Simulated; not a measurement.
# BiTe4GaRb2, PBE: a self-consistent calculation at fixed positions

Program: an electronic-structure code (development build), plane waves with its own PAW datasets. The cell is a known structure type with other elements put in, then strained and with its atoms displaced. It was generated, and needn't be a real material.

## Input

Lengths are in Å, energies in eV and positions fractional. Keys for the starting density, mixing and convergence are left out.

```yaml
crystal:
  lattice:
    - [-4.461174, 4.390344, 3.628009]
    - [4.463061, -4.385663, 3.624679]
    - [4.490947, 4.415437, -3.622429]
  atoms:
    - { symbol: Bi, position: [0.003629, 0.990466, 0.989906] }
    - { symbol: Te, position: [0.402293, 0.391448, 0.333395] }
    - { symbol: Te, position: [0.556981, 0.884522, 0.000758] }
    - { symbol: Te, position: [0.078984, 0.069612, 0.652816] }
    - { symbol: Te, position: [0.928036, 0.587372, 0.015725] }
    - { symbol: Ga, position: [0.512994, 0.509793, 0.01802] }
    - { symbol: Rb, position: [0.985351, 0.494686, 0.487047] }
    - { symbol: Rb, position: [0.495204, 0.986792, 0.511449] }
kpoints:
  mp_grid: { grid: [3, 3, 3], shift: [0.0, 0.5, 0.5] }
magnetization:
  spin_polarized: false
scf:
  occupations: { method: fermi_dirac }
  lower_state_search: "off"
hamiltonian:
  pseudopotentials: { kind: paw }
  xc: pbe
basis:
  ecutwfc: 420
```

## Result

- Free energy: -50637.8003 eV per cell, -6329.7250 eV per atom (its zero depends on the PAW datasets)
- Energy extrapolated to zero smearing: -50637.7809 eV per cell
- Valence electrons: 110
- k-points at the start of the run: 14
- Spin: not polarised

Electrons near each atom are the smooth valence density's integral over a sphere (radii in Å: Bi 1.40, Te 1.40, Ga 1.40, Rb 1.40). The spheres may overlap, only waves up to 11 Å⁻¹ are summed, and the values aren't ionic charges.

| Atom | Electrons |
|---|---|
| Bi 1 | 12.94 |
| Te 2 | 14.16 |
| Te 3 | 14.16 |
| Te 4 | 14.14 |
| Te 5 | 14.16 |
| Ga 6 | 11.84 |
| Rb 7 | 7.46 |
| Rb 8 | 7.46 |

Long-wave Fourier components of the smooth valence density, as its integral over the cell times exp(-iG·r), in electrons:

| h k l | d, Å | Re | Im |
|---|---|---|---|
| 0 0 1 | 6.299 | 22.6 | -2.67 |
| 1 -1 0 | 6.257 | 23.6 | -2.49 |
| 0 1 0 | 5.637 | 0.99 | 3.55 |
| 1 0 -1 | 5.634 | -0.45 | -0.74 |
| 1 0 0 | 5.602 | 0.99 | -2.52 |
| 0 1 -1 | 5.595 | -0.48 | 1.31 |
| 1 -1 -1 | 4.477 | 8.91 | 0.68 |
| 1 -1 1 | 4.403 | 6.58 | 0.02 |
| 1 1 -1 | 3.626 | -13.3 | -6.36 |
| 0 1 1 | 3.505 | -4.60 | 37.8 |
| 1 0 -2 | 3.502 | -1.50 | 27.3 |
| 2 -1 -1 | 3.489 | 0.01 | -32.0 |
| 1 -2 0 | 3.489 | 4.15 | 31.3 |
| 1 0 1 | 3.479 | -2.54 | 29.8 |

This state isn't known to be the ground state.
